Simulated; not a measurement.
# LuSc2O6, a composed functional: a self-consistent calculation at fixed positions

Program: an electronic-structure code (development build), plane waves with its own PAW datasets. The cell is a known structure type with other elements put in, at an estimated volume. It was generated, and needn't be a real material.

## Input

Lengths are in Å, energies in eV and positions fractional. Keys for the starting density, mixing and convergence are left out.

```yaml
crystal:
  lattice:
    - [0.0, 3.916338, 0.0]
    - [5.096994, -1.958169, 0.0]
    - [-1.613659, 1.958169, -6.295229]
  atoms:
    - { symbol: Lu, position: [0.0, 0.0, 0.0] }
    - { symbol: Sc, position: [0.82356, 0.25605, 0.60893] }
    - { symbol: Sc, position: [0.17644, 0.74395, 0.39107] }
    - { symbol: O, position: [0.97718, 0.64608, 0.69172] }
    - { symbol: O, position: [0.02282, 0.35392, 0.30828] }
    - { symbol: O, position: [0.65272, 0.20014, 0.8947] }
    - { symbol: O, position: [0.34728, 0.79986, 0.1053] }
    - { symbol: O, position: [0.28053, 0.15575, 0.59469] }
    - { symbol: O, position: [0.71947, 0.84425, 0.40531] }
kpoints:
  mp_grid: { grid: [3, 2, 2], shift: [0, 0, 0] }
magnetization:
  spin_polarized: false
scf:
  occupations: { method: fermi_dirac }
hamiltonian:
  pseudopotentials: { kind: paw }
  xc:
    exchange: hjs_pbesol
    correlation: pbesol
    exx: { coeff: 0.295, omega: 0.205 }
basis:
  ecutwfc: 420
```

## Result

The hybrid ran on the mesh above. Its free energy and density were then corrected to a 5×4×3 mesh, by adding the change that a PBEsol run showed between the two meshes.

- Free energy: -22270.5339 eV per cell, -2474.5038 eV per atom (its zero depends on the PAW datasets)
- Valence electrons: 83
- k-points at the start of the run: 8
- Spin: not polarised

Electrons near each atom are the smooth valence density's integral over a sphere (radii in Å: Lu 1.40, Sc 1.40, O 0.95). The spheres may overlap, only waves up to 11 Å⁻¹ are summed, and the values aren't ionic charges.

| Atom | Electrons |
|---|---|
| Lu 1 | 22.66 |
| Sc 2 | 10.50 |
| Sc 3 | 10.50 |
| O 4 | 5.64 |
| O 5 | 5.64 |
| O 6 | 5.59 |
| O 7 | 5.59 |
| O 8 | 5.63 |
| O 9 | 5.63 |

Long-wave Fourier components of the smooth valence density, as its integral over the cell times exp(-iG·r), in electrons:

| h k l | d, Å | Re | Im |
|---|---|---|---|
| 0 0 1 | 6.295 | 3.40 | 0.00 |
| 0 1 0 | 4.937 | 23.1 | 0.00 |
| 0 1 -1 | 4.460 | 7.36 | 0.00 |
| 1 0 0 | 3.586 | 27.3 | 0.00 |
| 1 -1 1 | 3.586 | 27.3 | 0.00 |
| 0 1 1 | 3.487 | 30.7 | 0.00 |
| 1 0 1 | 3.415 | -1.53 | 0.00 |
| 1 -1 0 | 3.415 | -1.55 | 0.00 |
| 0 0 2 | 3.148 | 19.0 | 0.00 |
| 0 1 -2 | 3.015 | 30.0 | 0.00 |
| 1 0 -1 | 2.884 | 14.5 | 0.00 |
| 1 -1 2 | 2.884 | 14.5 | 0.00 |
| 1 0 2 | 2.633 | 5.85 | 0.00 |
| 1 -1 -1 | 2.633 | 5.83 | 0.00 |

This state isn't known to be the ground state.
